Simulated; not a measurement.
# Ga4Ru2, r2SCAN: a self-consistent calculation at fixed positions

Program: an electronic-structure code (development build), plane waves with its own PAW datasets. The cell is a known structure type with other elements put in, at an estimated volume. It was generated, and needn't be a real material.

## Input

Lengths are in Å, energies in eV and positions fractional. Keys for the starting density, mixing and convergence are left out.

```yaml
crystal:
  lattice:
    - [-2.881355, 2.881355, 2.567468]
    - [2.881355, -2.881355, 2.567468]
    - [2.881355, 2.881355, -2.567468]
  atoms:
    - { symbol: Ga, position: [0.665, 0.165, 0.83] }
    - { symbol: Ga, position: [0.165, 0.335, 0.5] }
    - { symbol: Ga, position: [0.335, 0.835, 0.17] }
    - { symbol: Ga, position: [0.835, 0.665, 0.5] }
    - { symbol: Ru, position: [0.25, 0.25, 0.0] }
    - { symbol: Ru, position: [0.75, 0.75, 0.0] }
kpoints:
  mp_grid: { grid: [5, 5, 5], shift: [0.5, 0.5, 0.5] }
magnetization:
  spin_polarized: false
scf:
  occupations: { method: fermi_dirac, width: 0.0259 }
  lower_state_search: "off"
hamiltonian:
  pseudopotentials: { kind: paw }
  xc: r2scan
basis:
  ecutwfc: 500
```

## Result

- Free energy: -26942.7510 eV per cell, -4490.4585 eV per atom (its zero depends on the PAW datasets)
- Energy extrapolated to zero smearing: -26942.7412 eV per cell
- Valence electrons: 84
- k-points at the start of the run: 18
- Spin: not polarised

Electrons near each atom are the smooth valence density's integral over a sphere (radii in Å: Ga 1.40, Ru 1.40). The spheres may overlap, only waves up to 11 Å⁻¹ are summed, and the values aren't ionic charges.

| Atom | Electrons |
|---|---|
| Ga 1 | 12.41 |
| Ga 2 | 12.41 |
| Ga 3 | 12.41 |
| Ga 4 | 12.41 |
| Ru 5 | 15.74 |
| Ru 6 | 15.74 |

Long-wave Fourier components of the smooth valence density, as the integral over the cell of the density times exp(-iG·r), in electrons:

| h k l | d, Å | Re | Im |
|---|---|---|---|
| 0 0 1 | 4.075 | 13.4 | 0.00 |
| 1 -1 0 | 4.075 | 13.4 | 0.00 |
| 1 -1 1 | 2.881 | 1.56 | 0.00 |
| 1 -1 -1 | 2.881 | 1.56 | 0.00 |
| 1 1 -1 | 2.567 | 16.6 | 0.00 |
| 0 1 1 | 2.303 | 23.2 | 0.00 |
| 0 1 -2 | 2.303 | -23.2 | 0.00 |
| 1 0 1 | 2.303 | -23.2 | 0.00 |
| 1 0 -2 | 2.303 | 23.2 | 0.00 |
| 1 -2 0 | 2.303 | -23.2 | 0.00 |
| 1 -2 1 | 2.303 | 23.2 | 0.00 |
| 2 -1 0 | 2.303 | 23.2 | 0.00 |
| 2 -1 -1 | 2.303 | -23.2 | 0.00 |
| 0 2 -1 | 2.172 | -20.8 | 0.00 |

This state isn't known to be the ground state.
